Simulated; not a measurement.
# Ru2Pb2, BLYP: a self-consistent calculation at fixed positions

Program: an electronic-structure code (development build), plane waves with its own PAW datasets. The cell is a known structure type with other elements put in, then strained and with its atoms displaced. It was generated, and needn't be a real material.

## Input

Lengths are in Å, energies in eV and positions fractional. Keys for the starting density, mixing and convergence are left out.

```yaml
crystal:
  lattice:
    - [4.52649, -0.032729, -0.055457]
    - [-0.032729, 4.50281, -0.030602]
    - [-0.041264, -0.02277, 3.365902]
  atoms:
    - { symbol: Ru, position: [0.001705, 0.492025, 0.502192] }
    - { symbol: Ru, position: [0.50828, 0.989011, 0.497802] }
    - { symbol: Pb, position: [0.016061, 0.992745, 0.980883] }
    - { symbol: Pb, position: [0.507544, 0.502771, 0.975173] }
kpoints:
  mp_grid: { grid: [4, 4, 5], shift: [0.0, 0.0, 0.0] }
magnetization:
  spin_polarized: false
scf:
  occupations: { method: fermi_dirac }
  lower_state_search: "off"
hamiltonian:
  pseudopotentials: { kind: paw }
  xc: blyp
basis:
  ecutwfc: 420
```

## Result

- Free energy: -35651.0295 eV per cell, -8912.7574 eV per atom (its zero depends on the PAW datasets)
- Energy extrapolated to zero smearing: -35651.0111 eV per cell
- Valence electrons: 60
- k-points at the start of the run: 42
- Spin: not polarised

Electrons near each atom are the smooth valence density's integral over a sphere (radii in Å: Ru 1.40, Pb 1.40). The spheres may overlap, only waves up to 11 Å⁻¹ are summed, and the values aren't ionic charges.

| Atom | Electrons |
|---|---|
| Ru 1 | 15.27 |
| Ru 2 | 15.27 |
| Pb 3 | 12.37 |
| Pb 4 | 12.37 |

Long-wave Fourier components of the smooth valence density, as its integral over the cell times exp(-iG·r), in electrons:

| h k l | d, Å | Re | Im |
|---|---|---|---|
| 1 0 0 | 4.525 | -0.02 | -0.02 |
| 0 1 0 | 4.502 | -0.02 | 0.89 |
| 0 0 1 | 3.365 | -4.85 | 2.32 |
| 1 -1 0 | 3.215 | -4.62 | 0.47 |
| 1 1 0 | 3.168 | -4.61 | -1.54 |
| 1 0 -1 | 2.733 | -0.04 | -0.73 |
| 0 1 -1 | 2.713 | 0.08 | 0.73 |
| 0 1 1 | 2.678 | 0.00 | -0.24 |
| 1 0 1 | 2.669 | 0.03 | -0.70 |
| 1 1 -1 | 2.338 | 25.5 | -1.72 |
| 1 -1 -1 | 2.334 | 25.3 | -3.77 |
| 1 -1 1 | 2.316 | 25.2 | -0.80 |
| 1 1 1 | 2.276 | 24.7 | 1.21 |
| 2 0 0 | 2.263 | 24.4 | -2.42 |

This state isn't known to be the ground state.
